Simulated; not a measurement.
# Yb4Rh4Al4, a composed functional: a self-consistent calculation at fixed positions

Program: an electronic-structure code (development build), plane waves with its own PAW datasets. The cell matches entry 8101624 of the Crystallography Open Database, at 1.018 times its volume per atom.

## Input

Lengths are in Å, energies in eV and positions fractional. Keys for the starting density, mixing and convergence are left out.

```yaml
crystal:
  lattice:
    - [6.801734, 0.0, 0.0]
    - [0.0, 4.150859, 0.0]
    - [0.0, 0.0, 7.940554]
  atoms:
    - { symbol: Yb, position: [0.03427, 0.25, 0.67825] }
    - { symbol: Yb, position: [0.46573, 0.75, 0.17825] }
    - { symbol: Yb, position: [0.53427, 0.25, 0.82175] }
    - { symbol: Yb, position: [0.96573, 0.75, 0.32175] }
    - { symbol: Rh, position: [0.2647, 0.25, 0.37582] }
    - { symbol: Rh, position: [0.2353, 0.75, 0.87582] }
    - { symbol: Rh, position: [0.7647, 0.25, 0.12418] }
    - { symbol: Rh, position: [0.7353, 0.75, 0.62418] }
    - { symbol: Al, position: [0.13678, 0.25, 0.05922] }
    - { symbol: Al, position: [0.36322, 0.75, 0.55922] }
    - { symbol: Al, position: [0.63678, 0.25, 0.44078] }
    - { symbol: Al, position: [0.86322, 0.75, 0.94078] }
kpoints:
  mp_grid: { grid: [3, 4, 3], shift: [0.0, 0.0, 0.0] }
magnetization:
  spin_polarized: false
scf:
  occupations: { method: fermi_dirac, width: 0.034 }
  lower_state_search: "off"
hamiltonian:
  pseudopotentials: { kind: paw }
  xc: { exchange: { pbe: 0.31, rpw86: 0.69 }, correlation: lyp }
basis:
  ecutwfc: 420
```

## Result

- Free energy: -83241.7303 eV per cell, -6936.8109 eV per atom (its zero depends on the PAW datasets)
- Energy extrapolated to zero smearing: -83241.7029 eV per cell
- Valence electrons: 176
- k-points at the start of the run: 12
- Spin: not polarised

Electrons near each atom are the smooth valence density's integral over a sphere (radii in Å: Yb 1.40, Rh 1.40, Al 1.40). The spheres may overlap, only waves up to 11 Å⁻¹ are summed, and the values aren't ionic charges.

| Atom | Electrons |
|---|---|
| Yb 1 | 22.19 |
| Yb 2 | 22.19 |
| Yb 3 | 22.19 |
| Yb 4 | 22.19 |
| Rh 5 | 16.44 |
| Rh 6 | 16.44 |
| Rh 7 | 16.44 |
| Rh 8 | 16.44 |
| Al 9 | 2.28 |
| Al 10 | 2.28 |
| Al 11 | 2.28 |
| Al 12 | 2.28 |

Long-wave Fourier components of the smooth valence density, as its integral over the cell times exp(-iG·r), in electrons:

| h k l | d, Å | Re | Im |
|---|---|---|---|
| 1 0 1 | 5.166 | -27.0 | 0.00 |
| 1 0 -1 | 5.166 | -27.0 | 0.00 |
| 0 0 2 | 3.970 | -42.8 | 0.00 |
| 0 1 1 | 3.679 | 29.2 | 0.00 |
| 0 1 -1 | 3.679 | -29.2 | 0.00 |
| 1 0 2 | 3.429 | 33.9 | 0.00 |
| 1 0 -2 | 3.429 | -33.9 | 0.00 |
| 2 0 0 | 3.401 | 16.8 | 0.00 |
| 1 1 1 | 3.236 | 36.8 | 0.00 |
| 1 1 -1 | 3.236 | 36.8 | 0.00 |
| 1 -1 1 | 3.236 | -36.8 | 0.00 |
| 1 -1 -1 | 3.236 | -36.8 | 0.00 |
| 2 0 1 | 3.126 | 30.2 | 0.00 |
| 2 0 -1 | 3.126 | -30.2 | 0.00 |

This state isn't known to be the ground state.
